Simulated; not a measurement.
# Cs2TeC2, PBE: a self-consistent calculation at fixed positions

Program: an electronic-structure code (development build), plane waves with its own PAW datasets. The cell is a known structure type with other elements put in, then strained and with its atoms displaced. It was generated, and needn't be a real material.

## Input

Lengths are in Å, energies in eV and positions fractional. Keys for the starting density, mixing and convergence are left out.

```yaml
crystal:
  lattice:
    - [2.67049, 5.232352, 0.003105]
    - [-2.817188, 5.317048, 0.010267]
    - [-0.006747, 0.007273, 5.7059]
  atoms:
    - { symbol: Cs, position: [0.352449, 0.359295, 0.287495] }
    - { symbol: Cs, position: [0.659084, 0.663414, 0.723463] }
    - { symbol: Te, position: [0.998632, 0.993207, 0.983627] }
    - { symbol: C, position: [0.998541, 0.982832, 0.364707] }
    - { symbol: C, position: [0.005662, 0.976425, 0.628344] }
kpoints:
  mp_grid: { grid: [4, 4, 3], shift: [0.0, 0.5, 0.0] }
magnetization:
  spin_polarized: false
scf:
  occupations: { method: fermi_dirac }
  lower_state_search: "off"
hamiltonian:
  pseudopotentials: { kind: paw }
  xc: pbe
basis:
  ecutwfc: 420
```

## Result

- Free energy: -18820.5763 eV per cell, -3764.1153 eV per atom (its zero depends on the PAW datasets)
- Energy extrapolated to zero smearing: -18820.5740 eV per cell
- Valence electrons: 42
- k-points at the start of the run: 24
- Spin: not polarised

Electrons near each atom are the smooth valence density's integral over a sphere (radii in Å: Cs 1.40, Te 1.40, C 1.06). The spheres may overlap, only waves up to 11 Å⁻¹ are summed, and the values aren't ionic charges.

| Atom | Electrons |
|---|---|
| Cs 1 | 6.71 |
| Cs 2 | 6.71 |
| Te 3 | 14.39 |
| C 4 | 3.76 |
| C 5 | 3.85 |

Long-wave Fourier components of the smooth valence density, as its integral over the cell times exp(-iG·r), in electrons:

| h k l | d, Å | Re | Im |
|---|---|---|---|
| 0 0 1 | 5.706 | 6.26 | 1.36 |
| 1 1 0 | 5.273 | 16.0 | 1.94 |
| 0 1 0 | 4.926 | 13.0 | 1.88 |
| 1 0 0 | 4.809 | 13.0 | 0.24 |
| 1 1 1 | 3.877 | 16.2 | -0.05 |
| 1 1 -1 | 3.868 | -0.32 | -0.38 |
| 0 1 1 | 3.735 | 1.16 | 1.62 |
| 0 1 -1 | 3.723 | 15.2 | -1.32 |
| 1 0 -1 | 3.679 | 14.8 | -0.91 |
| 1 0 1 | 3.676 | 1.31 | 1.58 |
| 1 2 0 | 3.000 | 19.3 | 0.95 |
| 2 1 0 | 2.921 | 18.8 | 0.20 |
| 0 0 2 | 2.853 | 3.84 | 2.20 |
| 1 -1 0 | 2.743 | 17.4 | -0.70 |

This state isn't known to be the ground state.
